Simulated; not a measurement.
# PrPd3, PBE: a self-consistent calculation at fixed positions

Program: an electronic-structure code (development build), plane waves with its own PAW datasets. The cell is strained, with displaced atoms. It was generated, and needn't be a real material.

## Input

Lengths are in Å, energies in eV and positions fractional. Keys for the starting density, mixing and convergence are left out.

```yaml
crystal:
  lattice:
    - [4.149132, -0.068784, -0.013388]
    - [-0.068784, 4.187162, 0.009453]
    - [-0.013388, 0.009453, 4.215985]
  atoms:
    - { symbol: Pr, position: [0.005468, 0.989376, 0.00398] }
    - { symbol: Pd, position: [0.001202, 0.51596, 0.502946] }
    - { symbol: Pd, position: [0.488953, 0.990096, 0.494363] }
    - { symbol: Pd, position: [0.493905, 0.505144, 0.003681] }
kpoints:
  mp_grid: { grid: [4, 4, 4], shift: [0.5, 0.0, 0.0] }
magnetization:
  spin_polarized: false
scf:
  occupations: { method: fermi_dirac }
  lower_state_search: "off"
hamiltonian:
  pseudopotentials: { kind: paw }
  xc: pbe
basis:
  ecutwfc: 420
```

## Result

- Free energy: -27855.7685 eV per cell, -6963.9421 eV per atom (its zero depends on the PAW datasets)
- Energy extrapolated to zero smearing: -27855.5562 eV per cell
- Valence electrons: 67
- k-points at the start of the run: 32
- Spin: not polarised

Electrons near each atom are the smooth valence density's integral over a sphere (radii in Å: Pr 1.40, Pd 1.40). The spheres may overlap, only waves up to 11 Å⁻¹ are summed, and the values aren't ionic charges.

| Atom | Electrons |
|---|---|
| Pr 1 | 10.56 |
| Pd 2 | 17.28 |
| Pd 3 | 17.28 |
| Pd 4 | 17.28 |

Long-wave Fourier components of the smooth valence density, as its integral over the cell times exp(-iG·r), in electrons:

| h k l | d, Å | Re | Im |
|---|---|---|---|
| 0 0 1 | 4.216 | -6.16 | -0.78 |
| 0 1 0 | 4.185 | -6.13 | 3.33 |
| 1 0 0 | 4.147 | -6.13 | -1.92 |
| 1 -1 0 | 2.996 | -6.08 | -0.93 |
| 0 1 1 | 2.977 | -6.07 | -1.63 |
| 1 0 -1 | 2.966 | -6.04 | -0.50 |
| 0 1 -1 | 2.964 | -6.11 | -0.63 |
| 1 0 1 | 2.947 | -6.12 | 1.00 |
| 1 1 0 | 2.899 | -5.87 | -0.02 |
| 1 -1 -1 | 2.451 | 32.6 | 1.41 |
| 1 -1 1 | 2.433 | 32.4 | 1.09 |
| 1 1 -1 | 2.390 | 31.6 | 0.54 |
| 1 1 1 | 2.387 | 31.5 | 0.24 |
| 0 0 2 | 2.108 | 26.7 | -0.23 |

This state isn't known to be the ground state.
